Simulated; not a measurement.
# In4Au2Ca2, r2SCAN: a self-consistent calculation at fixed positions

Program: an electronic-structure code (development build), plane waves with its own PAW datasets. The cell is strained, with displaced atoms. It was generated, and needn't be a real material.

## Input

Lengths are in Å, energies in eV and positions fractional. Keys for the starting density, mixing and convergence are left out.

```yaml
crystal:
  lattice:
    - [4.469103, -0.043318, -0.037131]
    - [2.285562, -5.251086, -0.005036]
    - [0.061813, 0.019126, -7.487318]
  atoms:
    - { symbol: In, position: [0.367931, 0.280819, 0.958204] }
    - { symbol: In, position: [0.628299, 0.734231, 0.45052] }
    - { symbol: In, position: [0.645406, 0.717054, 0.056752] }
    - { symbol: In, position: [0.367355, 0.27027, 0.556821] }
    - { symbol: Au, position: [0.782614, 0.420551, 0.749745] }
    - { symbol: Au, position: [0.215412, 0.573498, 0.253523] }
    - { symbol: Ca, position: [0.077012, 0.844677, 0.752675] }
    - { symbol: Ca, position: [0.943303, 0.147371, 0.253161] }
kpoints:
  mp_grid: { grid: [5, 4, 3], shift: [0.5, 0.5, 0.0] }
magnetization:
  spin_polarized: false
scf:
  occupations: { method: gaussian, width: 0.1073 }
  lower_state_search: "off"
hamiltonian:
  pseudopotentials: { kind: paw }
  xc: r2scan
basis:
  ecutwfc: 500
```

## Result

- Free energy: -52422.4320 eV per cell, -6552.8040 eV per atom (its zero depends on the PAW datasets)
- Energy extrapolated to zero smearing: -52422.4267 eV per cell
- Valence electrons: 110
- k-points at the start of the run: 30
- Spin: not polarised

Electrons near each atom are the smooth valence density's integral over a sphere (radii in Å: In 1.40, Au 1.40, Ca 1.40). The spheres may overlap, only waves up to 11 Å⁻¹ are summed, and the values aren't ionic charges.

| Atom | Electrons |
|---|---|
| In 1 | 11.61 |
| In 2 | 11.61 |
| In 3 | 11.60 |
| In 4 | 11.61 |
| Au 5 | 18.05 |
| Au 6 | 18.07 |
| Ca 7 | 8.46 |
| Ca 8 | 8.47 |

Long-wave Fourier components of the smooth valence density, as its integral over the cell times exp(-iG·r), in electrons:

| h k l | d, Å | Re | Im |
|---|---|---|---|
| 0 0 1 | 7.487 | -0.29 | -0.53 |
| 0 1 0 | 5.229 | -26.0 | -0.30 |
| 0 1 -1 | 4.298 | -15.5 | -0.43 |
| 0 1 1 | 4.276 | 12.9 | -0.36 |
| 1 1 0 | 4.138 | -4.42 | 0.14 |
| 1 0 0 | 4.080 | -6.37 | -0.44 |
| 0 0 2 | 3.743 | -12.2 | -0.97 |
| 1 1 1 | 3.642 | 11.5 | 1.81 |
| 1 0 1 | 3.609 | -12.5 | 0.13 |
| 1 1 -1 | 3.601 | -10.8 | -0.79 |
| 1 0 -1 | 3.557 | 13.3 | 0.86 |
| 0 1 -2 | 3.051 | 11.7 | -0.43 |
| 0 1 2 | 3.036 | 9.73 | 0.15 |
| 1 1 2 | 2.795 | -29.5 | 2.43 |

This state isn't known to be the ground state.
